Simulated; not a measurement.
# Ba3Cd2Ge4, r2SCAN: a self-consistent calculation at fixed positions

Program: an electronic-structure code (development build), plane waves with its own PAW datasets. The cell is a slab in vacuum. It was generated, and needn't be a real material.

## Input

Lengths are in Å, energies in eV and positions fractional. Keys for the starting density, mixing and convergence are left out.

```yaml
crystal:
  lattice:
    - [4.583798, 0.0, 0.0]
    - [0.070686, -7.155474, 0.0]
    - [0.0, 0.0, 19.481635]
  atoms:
    - { symbol: Ba, position: [0.083561, 0.476654, 0.05736] }
    - { symbol: Ba, position: [0.559792, 0.842139, 0.229445] }
    - { symbol: Ba, position: [0.563955, 0.374394, 0.343618] }
    - { symbol: Cd, position: [0.069407, 0.209895, 0.209232] }
    - { symbol: Cd, position: [0.570689, 0.114463, 0.078995] }
    - { symbol: Ge, position: [0.086531, 0.923952, 0.106098] }
    - { symbol: Ge, position: [0.57433, 0.38395, 0.177712] }
    - { symbol: Ge, position: [0.070826, 0.059926, 0.342148] }
    - { symbol: Ge, position: [0.073742, 0.693629, 0.346297] }
kpoints:
  mp_grid: { grid: [4, 3, 1], shift: [0.0, 0.0, 0.0] }
magnetization:
  spin_polarized: false
scf:
  occupations: { method: fermi_dirac, width: 0.0158 }
  lower_state_search: "off"
hamiltonian:
  pseudopotentials: { kind: paw }
  xc: r2scan
basis:
  ecutwfc: 500
```

## Result

- Free energy: -51642.2022 eV per cell, -5738.0225 eV per atom (its zero depends on the PAW datasets)
- Energy extrapolated to zero smearing: -51642.1951 eV per cell
- Valence electrons: 126
- k-points at the start of the run: 7
- Spin: not polarised

Electrons near each atom are the smooth valence density's integral over a sphere (radii in Å: Ba 1.40, Cd 1.40, Ge 1.40). The spheres may overlap, only waves up to 11 Å⁻¹ are summed, and the values aren't ionic charges.

| Atom | Electrons |
|---|---|
| Ba 1 | 7.34 |
| Ba 2 | 7.36 |
| Ba 3 | 7.42 |
| Cd 4 | 18.84 |
| Cd 5 | 18.79 |
| Ge 6 | 12.83 |
| Ge 7 | 12.93 |
| Ge 8 | 12.78 |
| Ge 9 | 12.72 |

Long-wave Fourier components of the smooth valence density, as its integral over the cell times exp(-iG·r), in electrons:

| h k l | d, Å | Re | Im |
|---|---|---|---|
| 0 0 1 | 19.482 | 28.8 | -93.8 |
| 0 0 2 | 9.741 | -26.8 | -24.3 |
| 0 1 0 | 7.155 | 19.2 | -25.3 |
| 0 1 1 | 6.717 | -8.88 | -28.4 |
| 0 1 -1 | 6.717 | 30.0 | -3.04 |
| 0 0 3 | 6.494 | 4.11 | -20.6 |
| 0 1 2 | 5.767 | -18.6 | -2.68 |
| 0 1 -2 | 5.767 | 22.4 | 19.2 |
| 0 0 4 | 4.870 | -27.0 | -19.4 |
| 0 1 3 | 4.809 | 4.00 | 3.17 |
| 0 1 -3 | 4.809 | -1.81 | 28.2 |
| 1 0 0 | 4.584 | 14.9 | -9.44 |
| 1 0 1 | 4.462 | -18.7 | -9.42 |
| 1 0 -1 | 4.462 | -2.94 | 17.5 |

This state isn't known to be the ground state.
